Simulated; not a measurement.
# Cu2O6V2, PBE +U: a self-consistent calculation at fixed positions

Program: an electronic-structure code (development build), plane waves with its own PAW datasets. The cell matches entry 1530636 of the Crystallography Open Database, at 1.016 times its volume per atom.

## Input

Lengths are in Å, energies in eV and positions fractional. Keys for the starting density, mixing and convergence are left out.

```yaml
crystal:
  lattice:
    - [2.49650848, 1.44135912, 4.72037169]
    - [-2.49650848, 1.44135912, 4.72037169]
    - [0.0, -2.88271824, 4.72037169]
  atoms:
    - { symbol: Cu, position: [0.14183, 0.14183, 0.14183], spin: 1.0 }
    - { symbol: Cu, position: [0.85817, 0.85817, 0.85817], spin: 1.0 }
    - { symbol: O, position: [0.44695, 0.71405, 0.0685] }
    - { symbol: O, position: [0.0685, 0.44695, 0.71405] }
    - { symbol: O, position: [0.71405, 0.0685, 0.44695] }
    - { symbol: O, position: [0.55305, 0.28595, 0.9315] }
    - { symbol: O, position: [0.9315, 0.55305, 0.28595] }
    - { symbol: O, position: [0.28595, 0.9315, 0.55305] }
    - { symbol: V, position: [0.35471, 0.35471, 0.35471], spin: 2.0 }
    - { symbol: V, position: [0.64529, 0.64529, 0.64529], spin: 2.0 }
kpoints:
  mp_grid: { grid: [4, 4, 4], shift: [0.0, 0.0, 0.0] }
magnetization:
  spin_polarized: true
scf:
  occupations: { method: tetrahedron }
hamiltonian:
  pseudopotentials: { kind: paw }
  xc: pbe
  hubbard:
    projectors: all-electron-ortho-atomic
    sites:
      - { species: Cu, l: d, u_eff: 3.02 }
      - { species: V, l: d, u_eff: 6.79 }
basis:
  ecutwfc: 420
```

## Result

- Free energy: -22467.1605 eV per cell, -2246.7160 eV per atom (its zero depends on the PAW datasets)
- Valence electrons: 100
- k-points at the start of the run: 36 (the crystal's symmetry wasn't imposed)
- Spin: collinear
- Total spin moment of the cell: about 0.0 μB

Electrons near each atom are the smooth valence density's integral over a sphere (radii in Å: Cu 1.40, O 0.95, V 1.40). The spheres may overlap, only waves up to 11 Å⁻¹ are summed, and the values aren't ionic charges. The spin moments are the program's own, from other spheres that don't overlap.

| Atom | Electrons | Spin moment, μB |
|---|---|---|
| Cu 1 | 18.52 | -0.57 |
| Cu 2 | 18.53 | -0.56 |
| O 3 | 5.76 | -0.13 |
| O 4 | 5.75 | -0.15 |
| O 5 | 5.76 | -0.15 |
| O 6 | 5.75 | -0.17 |
| O 7 | 5.76 | -0.11 |
| O 8 | 5.75 | -0.16 |
| V 9 | 13.62 | 0.78 |
| V 10 | 13.62 | 0.77 |

Long-wave Fourier components of the smooth valence density, as its integral over the cell times exp(-iG·r), in electrons:

| h k l | d, Å | Re | Im |
|---|---|---|---|
| 1 1 1 | 4.720 | -6.69 | 0.00 |
| 1 0 0 | 4.136 | 5.69 | -0.01 |
| 0 1 0 | 4.136 | 5.69 | 0.01 |
| 0 0 1 | 4.136 | 5.69 | 0.00 |
| 1 0 1 | 3.690 | -13.8 | 0.01 |
| 0 1 1 | 3.690 | -13.8 | 0.02 |
| 1 1 0 | 3.690 | -13.8 | 0.00 |
| 2 1 1 | 2.739 | -36.9 | 0.01 |
| 1 2 1 | 2.739 | -36.9 | 0.01 |
| 1 1 2 | 2.739 | -36.9 | 0.02 |
| 1 -1 0 | 2.497 | 29.3 | 0.00 |
| 0 1 -1 | 2.497 | 29.2 | 0.00 |
| 1 0 -1 | 2.497 | 29.3 | -0.01 |
| 2 1 2 | 2.369 | -3.05 | 0.01 |

This state isn't known to be the ground state.
